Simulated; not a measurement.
# H2, a composed functional: a self-consistent calculation at fixed positions

Program: an electronic-structure code (development build), plane waves with its own PAW datasets. The system is an isolated atom, molecule or cluster in a periodic box.

## Input

Lengths are in Å, energies in eV and positions fractional. Keys for the starting density, mixing and convergence are left out.

```yaml
crystal:
  lattice:
    - [9.269546, 0.0, 0.0]
    - [0.0, 9.992673, 0.0]
    - [0.0, 0.0, 10.067578]
  atoms:
    - { symbol: H, position: [0.730204, 0.722276, 0.787944] }
    - { symbol: H, position: [0.752796, 0.673792, 0.834804] }
kpoints:
  mp_grid: { grid: [1, 1, 1], shift: [0.0, 0.0, 0.0] }
magnetization:
  spin_polarized: false
scf:
  occupations: { method: fermi_dirac }
  lower_state_search: "off"
hamiltonian:
  pseudopotentials: { kind: paw }
  xc: { exchange: r2scan, correlation: pbe }
basis:
  ecutwfc: 500
```

## Result

- Free energy: -32.0764 eV per cell, -16.0382 eV per atom (its zero depends on the PAW datasets)
- Energy extrapolated to zero smearing: -32.0764 eV per cell
- Valence electrons: 2
- k-points at the start of the run: 1
- Spin: not polarised

Electrons near each atom are the smooth valence density's integral over a sphere (radii in Å: H 0.66). The spheres may overlap, only waves up to 11 Å⁻¹ are summed, and the values aren't ionic charges.

| Atom | Electrons |
|---|---|
| H 1 | 0.83 |
| H 2 | 0.83 |

Long-wave Fourier components of the smooth valence density, as its integral over the cell times exp(-iG·r), in electrons:

| h k l | d, Å | Re | Im |
|---|---|---|---|
| 0 0 1 | 10.068 | 0.72 | 1.77 |
| 0 1 0 | 9.993 | -0.61 | 1.81 |
| 1 0 0 | 9.270 | -0.10 | 1.90 |
| 0 1 1 | 7.092 | -1.84 | 0.11 |
| 0 1 -1 | 7.092 | 1.36 | 1.18 |
| 1 0 1 | 6.819 | -1.71 | 0.59 |
| 1 0 -1 | 6.819 | 1.66 | 0.78 |
| 1 1 0 | 6.796 | -1.70 | -0.68 |
| 1 -1 0 | 6.796 | 1.74 | -0.49 |
| 1 1 1 | 5.633 | -0.01 | -1.76 |
| 1 1 -1 | 5.633 | -1.21 | 1.25 |
| 1 -1 1 | 5.633 | 1.04 | 1.34 |
| 1 -1 -1 | 5.633 | 0.20 | -1.75 |
| 0 0 2 | 5.034 | -1.20 | 1.17 |

This state isn't known to be the ground state.
